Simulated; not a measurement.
# F15Ba4Cu4, a composed functional: a self-consistent calculation at fixed positions

Program: an electronic-structure code (development build), plane waves with its own PAW datasets. The cell is a crystal's, with a point defect. It was generated, and needn't be a real material.

## Input

Lengths are in Å, energies in eV and positions fractional. Keys for the starting density, mixing and convergence are left out.

```yaml
crystal:
  lattice:
    - [9.139224, -0.114582, -0.08296]
    - [2.374224, -7.051225, 0.108281]
    - [0.051442, 0.102519, -5.672421]
  atoms:
    - { symbol: F, position: [0.462111, 0.139942, 0.954819] }
    - { symbol: F, position: [0.960001, 0.117597, 0.941106] }
    - { symbol: F, position: [0.03151, 0.863719, 0.490525] }
    - { symbol: F, position: [0.563998, 0.848318, 0.454591] }
    - { symbol: F, position: [0.736414, 0.030565, 0.661331] }
    - { symbol: F, position: [0.253835, 0.975017, 0.160437] }
    - { symbol: F, position: [0.750113, 0.985032, 0.154726] }
    - { symbol: F, position: [0.143443, 0.397268, 0.754055] }
    - { symbol: F, position: [0.65543, 0.378699, 0.742383] }
    - { symbol: F, position: [0.363678, 0.588268, 0.226151] }
    - { symbol: F, position: [0.827272, 0.609104, 0.274609] }
    - { symbol: F, position: [0.151596, 0.320943, 0.233688] }
    - { symbol: F, position: [0.669183, 0.355033, 0.227551] }
    - { symbol: F, position: [0.325472, 0.653867, 0.728476] }
    - { symbol: F, position: [0.837054, 0.653822, 0.72616] }
    - { symbol: Ba, position: [0.067403, 0.747634, 0.017087] }
    - { symbol: Ba, position: [0.570467, 0.715458, 0.012025] }
    - { symbol: Ba, position: [0.435204, 0.252926, 0.481679] }
    - { symbol: Ba, position: [0.921853, 0.256667, 0.503417] }
    - { symbol: Cu, position: [0.193055, 0.168569, 0.974696] }
    - { symbol: Cu, position: [0.699982, 0.178356, 0.98858] }
    - { symbol: Cu, position: [0.302239, 0.817493, 0.478863] }
    - { symbol: Cu, position: [0.795925, 0.822478, 0.479628] }
kpoints:
  mp_grid: { grid: [2, 3, 3], shift: [0.5, 0.0, 0.0] }
magnetization:
  spin_polarized: false
scf:
  occupations: { method: gaussian, width: 0.0439 }
  lower_state_search: "off"
hamiltonian:
  pseudopotentials: { kind: paw }
  xc: { exchange: r2scan, correlation: pbe }
basis:
  ecutwfc: 500
```

## Result

- Free energy: -62546.0226 eV per cell, -2719.3923 eV per atom (its zero depends on the PAW datasets)
- Energy extrapolated to zero smearing: -62546.0161 eV per cell
- Valence electrons: 221
- k-points at the start of the run: 9
- Spin: not polarised

Electrons near each atom are the smooth valence density's integral over a sphere (radii in Å: F 0.96, Ba 1.40, Cu 1.40). The spheres may overlap, only waves up to 11 Å⁻¹ are summed, and the values aren't ionic charges.

| Atom | Electrons |
|---|---|
| F 1 | 6.71 |
| F 2 | 6.73 |
| F 3 | 6.71 |
| F 4 | 6.74 |
| F 5 | 6.81 |
| F 6 | 6.80 |
| F 7 | 6.84 |
| F 8 | 6.71 |
| F 9 | 6.75 |
| F 10 | 6.74 |
| F 11 | 6.75 |
| F 12 | 6.79 |
| F 13 | 6.78 |
| F 14 | 6.75 |
| F 15 | 6.76 |
| Ba 16 | 7.29 |
| Ba 17 | 7.29 |
| Ba 18 | 7.27 |
| Ba 19 | 7.31 |
| Cu 20 | 19.21 |
| Cu 21 | 19.56 |
| Cu 22 | 18.40 |
| Cu 23 | 19.36 |

Long-wave Fourier components of the smooth valence density, as the integral over the cell of the density times exp(-iG·r), in electrons:

| h k l | d, Å | Re | Im |
|---|---|---|---|
| 1 0 0 | 8.622 | -0.33 | 10.8 |
| 0 1 0 | 7.017 | 30.8 | 0.59 |
| 1 1 0 | 6.622 | 4.38 | 4.49 |
| 0 0 1 | 5.669 | 2.92 | -5.73 |
| 1 0 1 | 4.801 | -3.31 | -2.17 |
| 1 -1 0 | 4.729 | 1.81 | 6.13 |
| 1 0 -1 | 4.675 | 2.93 | -10.4 |
| 0 1 -1 | 4.491 | -4.55 | -51.9 |
| 2 1 0 | 4.377 | -56.6 | -4.90 |
| 1 1 -1 | 4.333 | 11.5 | -5.04 |
| 0 1 1 | 4.332 | 13.8 | -59.1 |
| 2 0 0 | 4.311 | -55.4 | -4.14 |
| 1 1 1 | 4.280 | -3.58 | -2.55 |
| 1 2 0 | 3.707 | 1.02 | 6.13 |

This state isn't known to be the ground state.
